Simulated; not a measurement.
# Ga2La2Sn2, a composed functional: a self-consistent calculation at fixed positions

Program: an electronic-structure code (development build), plane waves with its own PAW datasets. The cell is a known structure type with other elements put in, at an estimated volume. It was generated, and needn't be a real material.

## Input

Lengths are in Å, energies in eV and positions fractional. Keys for the starting density, mixing and convergence are left out.

```yaml
crystal:
  lattice:
    - [4.564541, 0.0, 0.0]
    - [0.0, 4.564541, 0.0]
    - [0.0, 0.0, 7.648926]
  atoms:
    - { symbol: Ga, position: [0.0, 0.0, 0.0] }
    - { symbol: Ga, position: [0.5, 0.5, 0.0] }
    - { symbol: La, position: [0.0, 0.5, 0.33] }
    - { symbol: La, position: [0.5, 0.0, 0.67] }
    - { symbol: Sn, position: [0.0, 0.5, 0.83] }
    - { symbol: Sn, position: [0.5, 0.0, 0.17] }
kpoints:
  mp_grid: { grid: [4, 4, 3], shift: [0.5, 0.5, 0.5] }
magnetization:
  spin_polarized: false
scf:
  occupations: { method: fermi_dirac }
  lower_state_search: "off"
hamiltonian:
  pseudopotentials: { kind: paw }
  xc:
    exchange: { pbe: { weight: 1.0, kappa: 0.877, mu: 0.2544 } }
    correlation: { pbe: { weight: 1.0, beta: 0.0606 } }
basis:
  ecutwfc: 420
```

## Result

- Free energy: -32298.4222 eV per cell, -5383.0704 eV per atom (its zero depends on the PAW datasets)
- Energy extrapolated to zero smearing: -32298.3133 eV per cell
- Valence electrons: 76
- k-points at the start of the run: 6
- Spin: not polarised

Electrons near each atom are the smooth valence density's integral over a sphere (radii in Å: Ga 1.40, La 1.40, Sn 1.40). The spheres may overlap, only waves up to 11 Å⁻¹ are summed, and the values aren't ionic charges.

| Atom | Electrons |
|---|---|
| Ga 1 | 12.30 |
| Ga 2 | 12.30 |
| La 3 | 8.13 |
| La 4 | 8.13 |
| Sn 5 | 12.51 |
| Sn 6 | 12.51 |

Long-wave Fourier components of the smooth valence density, as its integral over the cell times exp(-iG·r), in electrons:

| h k l | d, Å | Re | Im |
|---|---|---|---|
| 0 0 1 | 7.649 | 27.7 | 0.00 |
| 0 1 1 | 3.920 | 0.00 | -7.35 |
| 0 1 -1 | 3.920 | 0.00 | 7.35 |
| 1 0 1 | 3.920 | 0.00 | 7.35 |
| 1 0 -1 | 3.920 | 0.00 | -7.35 |
| 0 0 2 | 3.825 | 3.84 | 0.00 |
| 1 1 0 | 3.228 | -7.29 | 0.00 |
| 1 -1 0 | 3.228 | -7.29 | 0.00 |
| 1 1 1 | 2.974 | 14.0 | 0.00 |
| 1 1 -1 | 2.974 | 14.0 | 0.00 |
| 1 -1 1 | 2.974 | 14.0 | 0.00 |
| 1 -1 -1 | 2.974 | 14.0 | 0.00 |
| 0 1 2 | 2.932 | 0.00 | -19.8 |
| 0 1 -2 | 2.932 | 0.00 | 19.8 |

This state isn't known to be the ground state.
